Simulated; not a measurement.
# Sc4Ni4, a composed functional: a self-consistent calculation at fixed positions

Program: an electronic-structure code (development build), plane waves with its own PAW datasets. The cell is a known structure type with other elements put in, then strained and with its atoms displaced. It was generated, and needn't be a real material.

## Input

Lengths are in Å, energies in eV and positions fractional. Keys for the starting density, mixing and convergence are left out.

```yaml
crystal:
  lattice:
    - [5.012969, 0.038691, 0.052801]
    - [0.038691, 5.041456, 0.016278]
    - [0.07468, 0.023024, 7.124043]
  atoms:
    - { symbol: Sc, position: [0.927068, 0.006167, 0.272314] }
    - { symbol: Sc, position: [0.043248, 0.968065, 0.807277] }
    - { symbol: Sc, position: [0.447383, 0.469631, 0.770863] }
    - { symbol: Sc, position: [0.553551, 0.508801, 0.256487] }
    - { symbol: Ni, position: [0.462749, 0.03836, 0.002602] }
    - { symbol: Ni, position: [0.494026, 0.038236, 0.486096] }
    - { symbol: Ni, position: [0.025709, 0.516577, 0.9933] }
    - { symbol: Ni, position: [0.995956, 0.566296, 0.475875] }
kpoints:
  mp_grid: { grid: [4, 4, 3], shift: [0.0, 0.0, 0.5] }
magnetization:
  spin_polarized: false
scf:
  occupations: { method: fermi_dirac }
  lower_state_search: "off"
hamiltonian:
  pseudopotentials: { kind: paw }
  xc: { exchange: r2scan, correlation: pbe }
basis:
  ecutwfc: 500
```

## Result

- Free energy: -31938.0781 eV per cell, -3992.2598 eV per atom (its zero depends on the PAW datasets)
- Energy extrapolated to zero smearing: -31937.9428 eV per cell
- Valence electrons: 116
- k-points at the start of the run: 26
- Spin: not polarised

Electrons near each atom are the smooth valence density's integral over a sphere (radii in Å: Sc 1.40, Ni 1.38). The spheres may overlap, only waves up to 11 Å⁻¹ are summed, and the values aren't ionic charges.

| Atom | Electrons |
|---|---|
| Sc 1 | 9.34 |
| Sc 2 | 9.35 |
| Sc 3 | 9.27 |
| Sc 4 | 9.26 |
| Ni 5 | 17.31 |
| Ni 6 | 17.22 |
| Ni 7 | 17.32 |
| Ni 8 | 17.23 |

Long-wave Fourier components of the smooth valence density, as the integral over the cell of the density times exp(-iG·r), in electrons:

| h k l | d, Å | Re | Im |
|---|---|---|---|
| 0 0 1 | 7.123 | 3.19 | -4.25 |
| 0 1 0 | 5.041 | 0.54 | 0.75 |
| 1 0 0 | 5.012 | -0.01 | -5.01 |
| 1 0 1 | 4.140 | 12.0 | -7.59 |
| 0 1 1 | 4.127 | 0.23 | -4.68 |
| 0 1 -1 | 4.103 | -1.06 | -3.77 |
| 1 0 -1 | 4.059 | -9.18 | -7.64 |
| 1 1 0 | 3.582 | -30.7 | 15.9 |
| 0 0 2 | 3.561 | 31.8 | 17.0 |
| 1 -1 0 | 3.527 | -28.8 | -17.1 |
| 1 1 1 | 3.225 | -0.82 | -1.79 |
| 1 1 -1 | 3.175 | 2.63 | -6.90 |
| 1 -1 1 | 3.174 | 3.09 | 5.41 |
| 1 -1 -1 | 3.148 | -0.38 | 0.28 |

This state isn't known to be the ground state. Spin polarisation was switched off, and a magnetic state may lie much lower.
